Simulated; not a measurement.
# Ba2SPd2, PBE: a self-consistent calculation at fixed positions

Program: an electronic-structure code (development build), plane waves with its own PAW datasets. The cell is a known structure type with other elements put in, then strained and with its atoms displaced. It was generated, and needn't be a real material.

## Input

Lengths are in Å, energies in eV and positions fractional. Keys for the starting density, mixing and convergence are left out.

```yaml
crystal:
  lattice:
    - [-0.031721, 4.425544, -0.109087]
    - [4.462006, -0.031721, 0.068853]
    - [2.106897, 2.368412, -7.002729]
  atoms:
    - { symbol: Ba, position: [0.36032, 0.373693, 0.29771] }
    - { symbol: Ba, position: [0.659071, 0.64948, 0.690734] }
    - { symbol: S, position: [0.026478, 0.00289, 0.000388] }
    - { symbol: Pd, position: [0.135375, 0.114452, 0.720416] }
    - { symbol: Pd, position: [0.858146, 0.860654, 0.276957] }
kpoints:
  mp_grid: { grid: [4, 4, 3], shift: [0.5, 0.5, 0.5] }
magnetization:
  spin_polarized: false
scf:
  occupations: { method: gaussian, width: 0.0249 }
  lower_state_search: "off"
hamiltonian:
  pseudopotentials: { kind: paw }
  xc: pbe
basis:
  ecutwfc: 420
```

## Result

- Free energy: -26747.4726 eV per cell, -5349.4945 eV per atom (its zero depends on the PAW datasets)
- Energy extrapolated to zero smearing: -26747.4725 eV per cell
- Valence electrons: 62
- k-points at the start of the run: 24
- Spin: not polarised

Electrons near each atom are the smooth valence density's integral over a sphere (radii in Å: Ba 1.40, S 1.32, Pd 1.40). The spheres may overlap, only waves up to 11 Å⁻¹ are summed, and the values aren't ionic charges.

| Atom | Electrons |
|---|---|
| Ba 1 | 7.43 |
| Ba 2 | 7.43 |
| S 3 | 6.44 |
| Pd 4 | 17.76 |
| Pd 5 | 17.83 |

Long-wave Fourier components of the smooth valence density, as its integral over the cell times exp(-iG·r), in electrons:

| h k l | d, Å | Re | Im |
|---|---|---|---|
| 0 0 1 | 6.974 | -5.92 | -0.24 |
| 0 1 0 | 4.286 | 17.0 | 2.02 |
| 1 0 1 | 4.275 | 16.1 | 0.00 |
| 0 1 1 | 4.211 | 15.0 | 1.57 |
| 1 0 0 | 4.157 | 15.9 | 0.09 |
| 0 0 2 | 3.487 | -27.9 | -0.92 |
| 1 0 2 | 3.285 | -11.0 | -1.24 |
| 0 1 -1 | 3.269 | -10.2 | -2.30 |
| 0 1 2 | 3.171 | -11.6 | -2.16 |
| 1 -1 0 | 3.161 | 34.3 | -1.74 |
| 1 0 -1 | 3.128 | -11.1 | -1.39 |
| 1 1 1 | 3.119 | 33.6 | 1.34 |
| 1 -1 1 | 2.942 | -1.65 | -0.33 |
| 1 1 2 | 2.862 | -6.00 | -0.92 |

This state isn't known to be the ground state.
